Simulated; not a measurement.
# GaBaGeHCsF3Pb, r2SCAN: a self-consistent calculation at fixed positions

Program: an electronic-structure code (development build), plane waves with its own PAW datasets. The cell is a stack of two films. It was generated, and needn't be a real material.

## Input

Lengths are in Å, energies in eV and positions fractional. Keys for the starting density, mixing and convergence are left out.

```yaml
crystal:
  lattice:
    - [5.030417, 0.102747, 0.014038]
    - [-0.093612, -4.568748, -0.079622]
    - [0.025702, 0.160006, 9.448123]
  atoms:
    - { symbol: Ga, position: [0.793754, 0.569084, 0.210284] }
    - { symbol: Ba, position: [0.282779, 0.071339, 0.348404] }
    - { symbol: Ge, position: [0.726599, 0.083864, 0.064374] }
    - { symbol: H, position: [0.141031, 0.579999, 0.198368] }
    - { symbol: Cs, position: [0.648893, 0.896783, 0.569711] }
    - { symbol: F, position: [0.137866, 0.894859, 0.833865] }
    - { symbol: F, position: [0.621866, 0.39081, 0.829915] }
    - { symbol: F, position: [0.133965, 0.41137, 0.575322] }
    - { symbol: Pb, position: [0.115709, 0.408752, 0.830659] }
kpoints:
  mp_grid: { grid: [4, 4, 2], shift: [0.5, 0.0, 0.0] }
magnetization:
  spin_polarized: false
scf:
  occupations: { method: fermi_dirac }
  lower_state_search: "off"
hamiltonian:
  pseudopotentials: { kind: paw }
  xc: r2scan
basis:
  ecutwfc: 500
```

## Result

- Free energy: -34111.9034 eV per cell, -3790.2115 eV per atom (its zero depends on the PAW datasets)
- Energy extrapolated to zero smearing: -34111.8456 eV per cell
- Valence electrons: 82
- k-points at the start of the run: 16
- Spin: not polarised

Electrons near each atom are the smooth valence density's integral over a sphere (radii in Å: Ga 1.40, Ba 1.40, Ge 1.40, H 0.66, Cs 1.40, F 0.96, Pb 1.40). The spheres may overlap, only waves up to 11 Å⁻¹ are summed, and the values aren't ionic charges.

| Atom | Electrons |
|---|---|
| Ga 1 | 11.97 |
| Ba 2 | 7.40 |
| Ge 3 | 12.60 |
| H 4 | 0.64 |
| Cs 5 | 6.73 |
| F 6 | 6.72 |
| F 7 | 6.68 |
| F 8 | 6.69 |
| Pb 9 | 11.84 |

Long-wave Fourier components of the smooth valence density, as its integral over the cell times exp(-iG·r), in electrons:

| h k l | d, Å | Re | Im |
|---|---|---|---|
| 0 0 1 | 9.444 | 10.6 | 4.30 |
| 1 0 0 | 5.027 | 8.92 | 7.93 |
| 0 0 2 | 4.722 | -9.27 | 1.95 |
| 0 1 0 | 4.564 | -4.98 | -9.25 |
| 1 0 1 | 4.446 | 18.5 | 18.0 |
| 1 0 -1 | 4.429 | -13.5 | 7.95 |
| 0 1 -1 | 4.165 | -4.56 | 0.87 |
| 0 1 1 | 4.055 | 6.78 | -10.3 |
| 1 -1 0 | 3.450 | -6.92 | 0.67 |
| 1 0 2 | 3.449 | 13.8 | 5.23 |
| 1 0 -2 | 3.434 | -24.9 | 0.64 |
| 0 1 -2 | 3.339 | 12.9 | -2.45 |
| 1 1 0 | 3.313 | -10.7 | 1.90 |
| 1 -1 1 | 3.271 | -15.5 | -3.43 |

This state isn't known to be the ground state.
